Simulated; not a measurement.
# F5CuSn, r2SCAN with spin-orbit coupling: a self-consistent calculation at fixed positions

Program: an electronic-structure code (development build), plane waves with its own PAW datasets. The cell is a crystal's, with a point defect. It was generated, and needn't be a real material.

## Input

Lengths are in Å, energies in eV and positions fractional. Keys for the starting density, mixing and convergence are left out.

```yaml
crystal:
  lattice:
    - [2.600933, 4.337579, -0.070053]
    - [-2.646285, 4.363763, -0.011123]
    - [-2.684086, 1.421226, 4.811478]
  atoms:
    - { symbol: F, position: [0.409437, 0.556412, 0.255424] }
    - { symbol: F, position: [0.017333, 0.173186, 0.248097] }
    - { symbol: F, position: [0.807282, 0.769949, 0.257917] }
    - { symbol: F, position: [0.570394, 0.437647, 0.747883] }
    - { symbol: F, position: [0.972793, 0.834123, 0.742049] }
    - { symbol: Cu, position: [0.501894, 0.004764, 0.495986] }
    - { symbol: Sn, position: [0.998499, 0.994228, 0.012747] }
kpoints:
  mp_grid: { grid: [4, 5, 4], shift: [0.0, 0.5, 0.0] }
magnetization:
  noncollinear: true
  spin_orbit: true
scf:
  occupations: { method: fermi_dirac }
hamiltonian:
  pseudopotentials: { kind: paw_fr }
  xc: r2scan
basis:
  ecutwfc: 500
```

## Result

- Free energy: -16705.5731 eV per cell, -2386.5104 eV per atom (its zero depends on the PAW datasets)
- Energy extrapolated to zero smearing: -16705.5444 eV per cell
- Valence electrons: 68
- k-points at the start of the run: 42
- Spin: spinor wavefunctions, with every site's spin moment under 0.01 μB

Electrons near each atom are the smooth valence density's integral over a sphere (radii in Å: F 0.96, Cu 1.40, Sn 1.40). The spheres may overlap, only waves up to 11 Å⁻¹ are summed, and the values aren't ionic charges.

| Atom | Electrons |
|---|---|
| F 1 | 6.72 |
| F 2 | 6.72 |
| F 3 | 6.73 |
| F 4 | 6.68 |
| F 5 | 6.68 |
| Cu 6 | 17.82 |
| Sn 7 | 12.57 |

Long-wave Fourier components of the smooth valence density, as its integral over the cell times exp(-iG·r), in electrons:

| h k l | d, Å | Re | Im |
|---|---|---|---|
| 0 0 1 | 4.794 | -7.11 | -7.78 |
| 0 1 1 | 4.319 | -6.42 | -1.51 |
| 1 0 0 | 4.236 | -2.68 | 5.93 |
| 1 1 0 | 4.185 | 5.00 | 5.17 |
| 1 0 -1 | 3.847 | 27.0 | 2.64 |
| 0 1 0 | 3.806 | 20.4 | 5.63 |
| 1 1 1 | 3.692 | 17.9 | 4.32 |
| 0 1 2 | 2.826 | 25.4 | -6.10 |
| 1 1 -1 | 2.797 | 27.6 | -5.21 |
| 1 0 1 | 2.764 | 19.8 | -2.80 |
| 1 -1 -1 | 2.623 | 5.65 | 4.69 |
| 1 2 1 | 2.549 | 11.7 | 2.60 |
| 2 1 0 | 2.527 | 11.1 | -4.68 |
| 1 0 -2 | 2.451 | -9.18 | -1.77 |

This state isn't known to be the ground state.
